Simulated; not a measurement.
# Rh3Nb, a composed functional: a self-consistent calculation at fixed positions

Program: an electronic-structure code (development build), plane waves with its own PAW datasets. The cell is disordered. It was generated, and needn't be a real material.

## Input

Lengths are in Å, energies in eV and positions fractional. Keys for the starting density, mixing and convergence are left out.

```yaml
crystal:
  lattice:
    - [3.847248, 0.290838, 0.081754]
    - [-0.238643, 3.992566, -0.496632]
    - [-0.321525, 0.027976, 3.798197]
  atoms:
    - { symbol: Rh, position: [0.099245, 0.396054, 0.159727] }
    - { symbol: Rh, position: [0.622728, 0.427268, 0.547435] }
    - { symbol: Rh, position: [0.632382, 0.802153, 0.090756] }
    - { symbol: Nb, position: [0.048742, 0.949737, 0.629106] }
kpoints:
  mp_grid: { grid: [5, 5, 5], shift: [0.5, 0.5, 0.5] }
magnetization:
  spin_polarized: false
scf:
  occupations: { method: fermi_dirac }
  lower_state_search: "off"
hamiltonian:
  pseudopotentials: { kind: paw }
  xc:
    exchange: { pbe: { weight: 1.0, kappa: 0.811, mu: 0.1568 } }
    correlation: lyp
basis:
  ecutwfc: 420
```

## Result

- Free energy: -23568.2443 eV per cell, -5892.0611 eV per atom (its zero depends on the PAW datasets)
- Energy extrapolated to zero smearing: -23568.1792 eV per cell
- Valence electrons: 64
- k-points at the start of the run: 63
- Spin: not polarised

Electrons near each atom are the smooth valence density's integral over a sphere (radii in Å: Rh 1.40, Nb 1.40). The spheres may overlap, only waves up to 11 Å⁻¹ are summed, and the values aren't ionic charges.

| Atom | Electrons |
|---|---|
| Rh 1 | 16.73 |
| Rh 2 | 16.80 |
| Rh 3 | 16.74 |
| Nb 4 | 11.58 |

Long-wave Fourier components of the smooth valence density, as its integral over the cell times exp(-iG·r), in electrons:

| h k l | d, Å | Re | Im |
|---|---|---|---|
| 0 1 0 | 4.006 | -9.38 | 1.39 |
| 1 0 0 | 3.852 | 0.81 | 8.31 |
| 0 0 1 | 3.781 | -0.46 | -7.61 |
| 0 1 -1 | 2.914 | 3.17 | 1.01 |
| 1 0 -1 | 2.785 | 3.13 | -1.26 |
| 1 1 0 | 2.785 | -3.50 | -7.31 |
| 1 -1 0 | 2.768 | 10.3 | 5.33 |
| 1 0 1 | 2.619 | -0.14 | -3.28 |
| 0 1 1 | 2.610 | 2.81 | 13.3 |
| 1 1 -1 | 2.384 | -20.9 | -17.8 |
| 1 -1 1 | 2.268 | 11.2 | 22.3 |
| 1 -1 -1 | 2.200 | -16.7 | 15.0 |
| 1 1 1 | 2.123 | -20.1 | 14.3 |
| 0 2 0 | 2.003 | 3.48 | 17.9 |

This state isn't known to be the ground state.
